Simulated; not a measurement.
# Yb2Te3Ge, a composed functional: a self-consistent calculation at fixed positions

Program: an electronic-structure code (development build), plane waves with its own PAW datasets. The cell is a crystal's, with a point defect. It was generated, and needn't be a real material.

## Input

Lengths are in Å, energies in eV and positions fractional. Keys for the starting density, mixing and convergence are left out.

```yaml
crystal:
  lattice:
    - [1.758472, 3.03261, -0.00556]
    - [-1.745749, 3.025264, -0.003004]
    - [-0.010152, -0.019639, 13.916592]
  atoms:
    - { symbol: Yb, position: [0.355747, 0.369373, 0.253157] }
    - { symbol: Yb, position: [0.620712, 0.66136, 0.755984] }
    - { symbol: Te, position: [0.317118, 0.367643, 0.625247] }
    - { symbol: Te, position: [0.716977, 0.610325, 0.114652] }
    - { symbol: Te, position: [0.202771, 0.302256, 0.894905] }
    - { symbol: Ge, position: [0.73493, 0.642208, 0.362242] }
kpoints:
  mp_grid: { grid: [6, 6, 2], shift: [0.0, 0.0, 0.0] }
magnetization:
  spin_polarized: false
scf:
  occupations: { method: fermi_dirac }
  lower_state_search: "off"
hamiltonian:
  pseudopotentials: { kind: paw }
  xc: { exchange: rpbe, correlation: pbe }
basis:
  ecutwfc: 420
```

## Result

- Free energy: -52879.0948 eV per cell, -8813.1825 eV per atom (its zero depends on the PAW datasets)
- Energy extrapolated to zero smearing: -52878.9886 eV per cell
- Valence electrons: 110
- k-points at the start of the run: 40
- Spin: not polarised

Electrons near each atom are the smooth valence density's integral over a sphere (radii in Å: Yb 1.40, Te 1.40, Ge 1.40). The spheres may overlap, only waves up to 11 Å⁻¹ are summed, and the values aren't ionic charges.

| Atom | Electrons |
|---|---|
| Yb 1 | 22.64 |
| Yb 2 | 22.60 |
| Te 3 | 14.32 |
| Te 4 | 14.25 |
| Te 5 | 14.26 |
| Ge 6 | 12.96 |

Long-wave Fourier components of the smooth valence density, as its integral over the cell times exp(-iG·r), in electrons:

| h k l | d, Å | Re | Im |
|---|---|---|---|
| 0 0 1 | 13.916 | 4.51 | -0.16 |
| 0 0 2 | 6.958 | -40.7 | 0.64 |
| 0 0 3 | 4.639 | 5.90 | 3.94 |
| 0 0 4 | 3.479 | -4.63 | -4.97 |
| 1 0 0 | 3.039 | -26.3 | -0.54 |
| 1 1 0 | 3.029 | -30.5 | -6.01 |
| 0 1 0 | 3.028 | -43.0 | -0.50 |
| 1 0 -1 | 2.970 | 3.02 | 1.28 |
| 1 0 1 | 2.967 | 4.42 | -0.54 |
| 1 1 -1 | 2.961 | -19.1 | -7.55 |
| 0 1 -1 | 2.959 | 6.36 | -7.16 |
| 0 1 1 | 2.958 | -5.46 | 3.83 |
| 1 1 1 | 2.958 | 11.7 | -9.60 |
| 1 0 -2 | 2.788 | 22.3 | -6.75 |

This state isn't known to be the ground state.
